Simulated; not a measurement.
# Li4Co2Sb2S8, r2SCAN: a self-consistent calculation at fixed positions

Program: an electronic-structure code (development build), plane waves with its own PAW datasets. The cell is a known structure type with other elements put in, then strained and with its atoms displaced. It was generated, and needn't be a real material.

## Input

Lengths are in Å, energies in eV and positions fractional. Keys for the starting density, mixing and convergence are left out.

```yaml
crystal:
  lattice:
    - [6.408095, -0.010398, 0.060177]
    - [-0.011013, 6.803581, -0.033083]
    - [0.077006, -0.039104, 8.03519]
  atoms:
    - { symbol: Li, position: [0.305134, 0.162343, 0.45011] }
    - { symbol: Li, position: [0.804652, 0.839938, 0.942898] }
    - { symbol: Li, position: [0.302103, 0.662934, 0.206522] }
    - { symbol: Li, position: [0.816219, 0.341744, 0.698721] }
    - { symbol: Co, position: [0.791425, 0.332065, 0.214986] }
    - { symbol: Co, position: [0.30161, 0.680952, 0.710259] }
    - { symbol: Sb, position: [0.298627, 0.164209, 0.953349] }
    - { symbol: Sb, position: [0.802667, 0.826234, 0.462797] }
    - { symbol: S, position: [0.430048, 0.320574, 0.206695] }
    - { symbol: S, position: [0.939747, 0.667759, 0.687926] }
    - { symbol: S, position: [0.929996, 0.183659, 0.961424] }
    - { symbol: S, position: [0.431281, 0.823651, 0.450294] }
    - { symbol: S, position: [0.42076, 0.835907, 0.955888] }
    - { symbol: S, position: [0.914894, 0.154836, 0.446221] }
    - { symbol: S, position: [0.424939, 0.337401, 0.713271] }
    - { symbol: S, position: [0.924102, 0.663482, 0.206343] }
kpoints:
  mp_grid: { grid: [3, 3, 3], shift: [0.0, 0.5, 0.5] }
magnetization:
  spin_polarized: false
scf:
  occupations: { method: fermi_dirac }
  lower_state_search: "off"
hamiltonian:
  pseudopotentials: { kind: paw }
  xc: r2scan
basis:
  ecutwfc: 500
```

## Result

- Free energy: -31336.2895 eV per cell, -1958.5181 eV per atom (its zero depends on the PAW datasets)
- Energy extrapolated to zero smearing: -31335.9817 eV per cell
- Valence electrons: 124
- k-points at the start of the run: 14
- Spin: not polarised

Electrons near each atom are the smooth valence density's integral over a sphere (radii in Å: Li 1.40, Co 1.39, Sb 1.40, S 1.32). The spheres may overlap, only waves up to 11 Å⁻¹ are summed, and the values aren't ionic charges.

| Atom | Electrons |
|---|---|
| Li 1 | 2.79 |
| Li 2 | 2.71 |
| Li 3 | 2.84 |
| Li 4 | 2.81 |
| Co 5 | 16.38 |
| Co 6 | 16.35 |
| Sb 7 | 13.20 |
| Sb 8 | 13.25 |
| S 9 | 5.37 |
| S 10 | 5.45 |
| S 11 | 5.38 |
| S 12 | 5.38 |
| S 13 | 5.39 |
| S 14 | 5.40 |
| S 15 | 5.34 |
| S 16 | 5.34 |

Long-wave Fourier components of the smooth valence density, as its integral over the cell times exp(-iG·r), in electrons:

| h k l | d, Å | Re | Im |
|---|---|---|---|
| 0 0 1 | 8.034 | -1.01 | -0.12 |
| 0 1 0 | 6.803 | -1.92 | 0.87 |
| 1 0 0 | 6.407 | -0.48 | 0.03 |
| 0 1 -1 | 5.217 | 18.8 | -23.8 |
| 0 1 1 | 5.167 | -17.9 | -21.8 |
| 1 0 1 | 5.056 | 24.7 | -21.2 |
| 1 0 -1 | 4.964 | -33.4 | -4.49 |
| 1 -1 0 | 4.672 | -6.90 | -0.37 |
| 1 1 0 | 4.657 | 6.16 | -2.87 |
| 1 -1 1 | 4.075 | -12.4 | -7.27 |
| 1 1 1 | 4.042 | -10.9 | -8.94 |
| 0 0 2 | 4.017 | -7.18 | -1.87 |
| 1 1 -1 | 4.017 | 4.27 | -12.9 |
| 1 -1 -1 | 4.003 | 5.70 | -12.5 |

This state isn't known to be the ground state.
